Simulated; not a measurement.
# Si2O6Na4, r2SCAN: a self-consistent calculation at fixed positions

Program: an electronic-structure code (development build), plane waves with its own PAW datasets. The cell is strained, with displaced atoms. It was generated, and needn't be a real material.

## Input

Lengths are in Å, energies in eV and positions fractional. Keys for the starting density, mixing and convergence are left out.

```yaml
crystal:
  lattice:
    - [-0.000892, 6.142629, 0.00042]
    - [5.324693, -3.072087, 0.000647]
    - [-0.00079, -0.000336, -4.909232]
  atoms:
    - { symbol: Si, position: [0.15558, 0.989868, 0.437159] }
    - { symbol: Si, position: [0.82173, 0.977911, 0.936273] }
    - { symbol: O, position: [0.401857, 0.254484, 0.515044] }
    - { symbol: O, position: [0.577932, 0.746201, 0.994849] }
    - { symbol: O, position: [0.131806, 0.720923, 0.50082] }
    - { symbol: O, position: [0.848307, 0.282753, 0.997537] }
    - { symbol: Na, position: [0.50552, 0.332465, 0.996679] }
    - { symbol: Na, position: [0.497934, 0.662963, 0.498495] }
    - { symbol: Na, position: [0.191626, 0.678249, 0.005689] }
    - { symbol: Na, position: [0.84373, 0.353414, 0.504089] }
    - { symbol: O, position: [0.097172, 0.0003, 0.123712] }
    - { symbol: O, position: [0.935632, 0.012618, 0.587294] }
kpoints:
  mp_grid: { grid: [4, 4, 4], shift: [0.0, 0.5, 0.0] }
magnetization:
  spin_polarized: false
scf:
  occupations: { method: methfessel_paxton, width: 0.0261 }
  lower_state_search: "off"
hamiltonian:
  pseudopotentials: { kind: paw }
  xc: r2scan
basis:
  ecutwfc: 500
```

## Result

- Free energy: -10657.0123 eV per cell, -888.0844 eV per atom (its zero depends on the PAW datasets)
- Energy extrapolated to zero smearing: -10657.0123 eV per cell
- Valence electrons: 80
- k-points at the start of the run: 32
- Spin: not polarised

Electrons near each atom are the smooth valence density's integral over a sphere (radii in Å: Si 1.40, O 0.95, Na 1.40). The spheres may overlap, only waves up to 11 Å⁻¹ are summed, and the values aren't ionic charges.

| Atom | Electrons |
|---|---|
| Si 1 | 7.69 |
| Si 2 | 5.85 |
| O 3 | 5.83 |
| O 4 | 5.93 |
| O 5 | 5.85 |
| O 6 | 5.69 |
| Na 7 | 8.38 |
| Na 8 | 8.34 |
| Na 9 | 8.44 |
| Na 10 | 8.49 |
| O 11 | 5.93 |
| O 12 | 5.93 |

Long-wave Fourier components of the smooth valence density, as the integral over the cell of the density times exp(-iG·r), in electrons:

| h k l | d, Å | Re | Im |
|---|---|---|---|
| 0 1 0 | 5.324 | -2.82 | 0.60 |
| 1 -1 0 | 5.322 | 0.11 | -1.12 |
| 1 0 0 | 5.320 | 1.10 | -1.71 |
| 0 0 1 | 4.909 | -0.86 | -0.15 |
| 0 1 -1 | 3.610 | -0.52 | 1.41 |
| 0 1 1 | 3.609 | 1.67 | -0.62 |
| 1 0 -1 | 3.608 | 0.75 | 0.59 |
| 1 -1 1 | 3.608 | -5.72 | -0.22 |
| 1 -1 -1 | 3.608 | 1.66 | 0.13 |
| 1 0 1 | 3.607 | -7.65 | -1.67 |
| 1 -2 0 | 3.074 | 28.5 | 0.40 |
| 1 1 0 | 3.073 | 24.3 | -2.39 |
| 2 -1 0 | 3.071 | -25.0 | -2.21 |
| 0 2 0 | 2.662 | -18.8 | 0.79 |

This state isn't known to be the ground state.
